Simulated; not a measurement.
# Ho2Ir4, PBE: a self-consistent calculation at fixed positions

Program: an electronic-structure code (development build), plane waves with its own PAW datasets. The cell matches entry 1523599 of the Crystallography Open Database, at 1.047 times its volume per atom.

## Input

Lengths are in Å, energies in eV and positions fractional. Keys for the starting density, mixing and convergence are left out.

```yaml
crystal:
  lattice:
    - [0.0, 3.80937, 3.80937]
    - [3.80937, 0.0, 3.80937]
    - [3.80937, 3.80937, 0.0]
  atoms:
    - { symbol: Ho, position: [0.0, 0.0, 0.0] }
    - { symbol: Ho, position: [0.25, 0.25, 0.25] }
    - { symbol: Ir, position: [0.625, 0.625, 0.625] }
    - { symbol: Ir, position: [0.125, 0.625, 0.625] }
    - { symbol: Ir, position: [0.625, 0.625, 0.125] }
    - { symbol: Ir, position: [0.625, 0.125, 0.625] }
kpoints:
  mp_grid: { grid: [4, 4, 4], shift: [0.0, 0.0, 0.0] }
magnetization:
  spin_polarized: false
scf:
  occupations: { method: fermi_dirac }
  lower_state_search: "off"
hamiltonian:
  pseudopotentials: { kind: paw }
  xc: pbe
basis:
  ecutwfc: 420
```

## Result

- Free energy: -70379.3812 eV per cell, -11729.8969 eV per atom (its zero depends on the PAW datasets)
- Energy extrapolated to zero smearing: -70378.6681 eV per cell
- Valence electrons: 110
- k-points at the start of the run: 8
- Spin: not polarised

Electrons near each atom are the smooth valence density's integral over a sphere (radii in Å: Ho 1.40, Ir 1.40). The spheres may overlap, only waves up to 11 Å⁻¹ are summed, and the values aren't ionic charges.

| Atom | Electrons |
|---|---|
| Ho 1 | 18.99 |
| Ho 2 | 18.99 |
| Ir 3 | 16.05 |
| Ir 4 | 16.05 |
| Ir 5 | 16.05 |
| Ir 6 | 16.05 |

Long-wave Fourier components of the smooth valence density, as its integral over the cell times exp(-iG·r), in electrons:

| h k l | d, Å | Re | Im |
|---|---|---|---|
| 1 1 1 | 4.399 | -1.85 | -1.85 |
| 0 0 1 | 4.399 | -1.85 | 1.85 |
| 0 1 0 | 4.399 | -1.85 | 1.85 |
| 1 0 0 | 4.399 | -1.85 | 1.85 |
| 0 1 -1 | 2.694 | 24.9 | 0.00 |
| 1 0 -1 | 2.694 | 24.9 | 0.00 |
| 1 1 2 | 2.694 | 24.9 | 0.00 |
| 1 2 1 | 2.694 | 24.9 | 0.00 |
| 1 -1 0 | 2.694 | 24.9 | 0.00 |
| 2 1 1 | 2.694 | 24.9 | 0.00 |
| 1 2 0 | 2.297 | 21.0 | 21.0 |
| 2 1 0 | 2.297 | 21.0 | 21.0 |
| 2 2 1 | 2.297 | 21.0 | -21.0 |
| 0 1 2 | 2.297 | 21.0 | 21.0 |

This state isn't known to be the ground state.
